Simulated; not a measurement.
# Ag2Se4Al2, PBE: a self-consistent calculation at fixed positions

Program: an electronic-structure code (development build), plane waves with its own PAW datasets. The cell is strained, with displaced atoms. It was generated, and needn't be a real material.

## Input

Lengths are in Å, energies in eV and positions fractional. Keys for the starting density, mixing and convergence are left out.

```yaml
crystal:
  lattice:
    - [-0.016787, 6.078582, -0.007168]
    - [6.029613, -0.016787, 0.01257]
    - [2.995069, 3.037366, -5.444237]
  atoms:
    - { symbol: Ag, position: [0.996887, 0.008051, 0.986087] }
    - { symbol: Ag, position: [0.720399, 0.303936, 0.49485] }
    - { symbol: Se, position: [0.423029, 0.412932, 0.714996] }
    - { symbol: Se, position: [0.602711, 0.096654, 0.264938] }
    - { symbol: Se, position: [0.888974, 0.860203, 0.757299] }
    - { symbol: Se, position: [0.131453, 0.64641, 0.285154] }
    - { symbol: Al, position: [0.486008, 0.474865, 0.044109] }
    - { symbol: Al, position: [0.249973, 0.736097, 0.497016] }
kpoints:
  mp_grid: { grid: [4, 4, 4], shift: [0.0, 0.0, 0.5] }
magnetization:
  spin_polarized: false
scf:
  occupations: { method: fermi_dirac, width: 0.1387 }
  lower_state_search: "off"
hamiltonian:
  pseudopotentials: { kind: paw }
  xc: pbe
basis:
  ecutwfc: 420
```

## Result

- Free energy: -38135.0127 eV per cell, -4766.8766 eV per atom (its zero depends on the PAW datasets)
- Energy extrapolated to zero smearing: -38135.0108 eV per cell
- Valence electrons: 108
- k-points at the start of the run: 32
- Spin: not polarised

Electrons near each atom are the smooth valence density's integral over a sphere (radii in Å: Ag 1.40, Se 1.40, Al 1.40). The spheres may overlap, only waves up to 11 Å⁻¹ are summed, and the values aren't ionic charges.

| Atom | Electrons |
|---|---|
| Ag 1 | 18.12 |
| Ag 2 | 18.35 |
| Se 3 | 15.46 |
| Se 4 | 15.16 |
| Se 5 | 15.10 |
| Se 6 | 15.25 |
| Al 7 | 1.86 |
| Al 8 | 2.44 |

Long-wave Fourier components of the smooth valence density, as the integral over the cell of the density times exp(-iG·r), in electrons:

| h k l | d, Å | Re | Im |
|---|---|---|---|
| 0 0 1 | 5.447 | -6.94 | 0.57 |
| 1 0 1 | 5.313 | 16.2 | -8.49 |
| 1 0 0 | 5.303 | 8.43 | 15.3 |
| 0 1 0 | 5.285 | 9.23 | -8.26 |
| 0 1 1 | 5.266 | 23.0 | 9.29 |
| 1 -1 0 | 4.293 | 1.83 | -10.5 |
| 1 1 1 | 4.269 | -0.59 | 4.99 |
| 1 -1 1 | 3.379 | 30.2 | 55.3 |
| 1 -1 -1 | 3.364 | 26.4 | -39.3 |
| 1 1 0 | 3.362 | 32.7 | 42.0 |
| 1 1 2 | 3.358 | 20.8 | -43.6 |
| 1 0 2 | 3.121 | 11.0 | 19.8 |
| 0 1 -1 | 3.116 | 20.8 | 14.6 |
| 1 0 -1 | 3.114 | 19.7 | -11.1 |

This state isn't known to be the ground state.
